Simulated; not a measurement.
# B8Re8, PBE: a self-consistent calculation at fixed positions

Program: an electronic-structure code (development build), plane waves with its own PAW datasets. The cell is disordered. It was generated, and needn't be a real material.

## Input

Lengths are in Å, energies in eV and positions fractional. Keys for the starting density, mixing and convergence are left out.

```yaml
crystal:
  lattice:
    - [6.849144, 1.18325, 0.348782]
    - [0.770073, 5.982916, -3.136306]
    - [0.534298, 0.316915, 5.995597]
  atoms:
    - { symbol: B, position: [0.526708, 0.365847, 0.251232] }
    - { symbol: B, position: [0.116229, 0.873048, 0.808197] }
    - { symbol: B, position: [0.306082, 0.039568, 0.336905] }
    - { symbol: B, position: [0.806831, 0.594048, 0.614027] }
    - { symbol: B, position: [0.635111, 0.388641, 0.549149] }
    - { symbol: B, position: [0.268629, 0.036483, 0.672347] }
    - { symbol: B, position: [0.26107, 0.372076, 0.441197] }
    - { symbol: B, position: [0.771252, 0.284226, 0.967807] }
    - { symbol: Re, position: [0.439713, 0.313889, 0.858348] }
    - { symbol: Re, position: [0.486448, 0.896401, 0.896155] }
    - { symbol: Re, position: [0.80795, 0.031859, 0.165559] }
    - { symbol: Re, position: [0.813157, 0.941936, 0.590802] }
    - { symbol: Re, position: [0.235317, 0.69389, 0.34395] }
    - { symbol: Re, position: [0.04103, 0.561122, 0.870306] }
    - { symbol: Re, position: [0.080418, 0.27579, 0.115975] }
    - { symbol: Re, position: [0.644029, 0.696051, 0.205343] }
kpoints:
  mp_grid: { grid: [3, 3, 4], shift: [0.5, 0.5, 0.0] }
magnetization:
  spin_polarized: false
scf:
  occupations: { method: fermi_dirac }
  lower_state_search: "off"
hamiltonian:
  pseudopotentials: { kind: paw }
  xc: pbe
basis:
  ecutwfc: 420
```

## Result

- Free energy: -88173.4977 eV per cell, -5510.8436 eV per atom (its zero depends on the PAW datasets)
- Energy extrapolated to zero smearing: -88173.2732 eV per cell
- Valence electrons: 144
- k-points at the start of the run: 19
- Spin: not polarised

Electrons near each atom are the smooth valence density's integral over a sphere (radii in Å: B 1.15, Re 1.40). The spheres may overlap, only waves up to 11 Å⁻¹ are summed, and the values aren't ionic charges.

| Atom | Electrons |
|---|---|
| B 1 | 2.73 |
| B 2 | 2.54 |
| B 3 | 2.48 |
| B 4 | 2.47 |
| B 5 | 2.45 |
| B 6 | 2.63 |
| B 7 | 2.55 |
| B 8 | 2.64 |
| Re 9 | 13.43 |
| Re 10 | 13.29 |
| Re 11 | 13.39 |
| Re 12 | 13.35 |
| Re 13 | 13.36 |
| Re 14 | 13.32 |
| Re 15 | 13.36 |
| Re 16 | 13.29 |

Long-wave Fourier components of the smooth valence density, as its integral over the cell times exp(-iG·r), in electrons:

| h k l | d, Å | Re | Im |
|---|---|---|---|
| 1 0 0 | 6.505 | -0.62 | 4.06 |
| 0 1 0 | 5.880 | 5.66 | 8.49 |
| 0 1 -1 | 5.327 | -9.49 | -14.4 |
| 1 1 0 | 5.313 | -11.6 | 16.0 |
| 0 0 1 | 5.310 | 22.0 | -6.32 |
| 1 0 1 | 4.803 | 1.24 | -6.62 |
| 1 1 -1 | 4.171 | -3.20 | 3.27 |
| 1 -1 1 | 4.074 | 15.6 | -1.92 |
| 1 -1 0 | 3.788 | 1.44 | 20.1 |
| 1 0 -1 | 3.655 | -5.72 | 2.81 |
| 1 1 1 | 3.444 | -27.9 | -19.4 |
| 2 1 0 | 3.348 | -5.56 | 8.13 |
| 0 2 -1 | 3.282 | 12.4 | -12.5 |
| 0 1 1 | 3.270 | 0.80 | -10.4 |

This state isn't known to be the ground state.
